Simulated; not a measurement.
# IrV, PBE +U: a self-consistent calculation at fixed positions

Program: an electronic-structure code (development build), plane waves with its own PAW datasets. The cell is a known structure type with other elements put in, at an estimated volume. It was generated, and needn't be a real material.

## Input

Lengths are in Å, energies in eV and positions fractional. Keys for the starting density, mixing and convergence are left out.

```yaml
crystal:
  lattice:
    - [3.005683, 0.0, 0.0]
    - [0.0, 3.005683, 0.0]
    - [0.0, 0.0, 3.005683]
  atoms:
    - { symbol: Ir, position: [0.0, 0.0, 0.0], spin: 1, spin_axis: [0.0, 0.0, 1.0] }
    - { symbol: V, position: [0.5, 0.5, 0.5], spin: -2, spin_axis: [0.0, 0.0, 1.0] }
kpoints:
  mp_grid: { grid: [6, 6, 6], shift: [0.5, 0.5, 0.5] }
magnetization:
  noncollinear: true
  spin_orbit: false
scf:
  occupations: { method: fermi_dirac }
hamiltonian:
  pseudopotentials: { kind: paw }
  xc: pbe
  hubbard:
    projectors: all-electron-ortho-atomic
    sites: [{ species: V, l: d, u: 6.02, j: 0.93 }]
basis:
  ecutwfc: 420
```

## Result

- Free energy: -14843.8696 eV per cell, -7421.9348 eV per atom (its zero depends on the PAW datasets)
- Energy extrapolated to zero smearing: -14843.8422 eV per cell
- Valence electrons: 30
- k-points at the start of the run: 18
- Spin: spinor wavefunctions
- Total spin moment of the cell: about (0.0, 0.0, -2.0) μB

Electrons near each atom are the smooth valence density's integral over a sphere (radii in Å: Ir 1.40, V 1.40). The spheres may overlap, only waves up to 11 Å⁻¹ are summed, and the values aren't ionic charges. The spin moments are the program's own, under a smooth weight round each atom that overlaps its neighbours', so an atom can show some of a neighbour's spin and they needn't add up to the total.

| Atom | Electrons | Spin moment (x, y, z), μB |
|---|---|---|
| Ir 1 | 16.33 | 0.00, 0.00, -0.01 |
| V 2 | 12.57 | 0.00, 0.00, -1.80 |

Eigenvalues of the Hubbard occupation matrices (spin and orbital together):

- V 2 3d: 0.12 0.12 0.12 0.12 0.17 0.17 0.17 0.88 0.88 0.88

Long-wave Fourier components of the smooth valence density, as the integral over the cell of the density times exp(-iG·r), in electrons:

| h k l | d, Å | Re | Im |
|---|---|---|---|
| 0 0 1 | 3.006 | 1.68 | 0.00 |
| 0 1 0 | 3.006 | 1.68 | 0.00 |
| 1 0 0 | 3.006 | 1.68 | 0.00 |
| 0 1 1 | 2.125 | 12.4 | 0.00 |
| 0 1 -1 | 2.125 | 12.4 | 0.00 |
| 1 0 1 | 2.125 | 12.4 | 0.00 |
| 1 0 -1 | 2.125 | 12.4 | 0.00 |
| 1 1 0 | 2.125 | 12.4 | 0.00 |
| 1 -1 0 | 2.125 | 12.4 | 0.00 |
| 1 1 1 | 1.735 | -0.63 | 0.00 |
| 1 1 -1 | 1.735 | -0.63 | 0.00 |
| 1 -1 1 | 1.735 | -0.63 | 0.00 |
| 1 -1 -1 | 1.735 | -0.63 | 0.00 |
| 0 0 2 | 1.503 | 6.53 | 0.00 |

A later search on this cell and these settings reached a lower state, so the state above isn't the ground state.
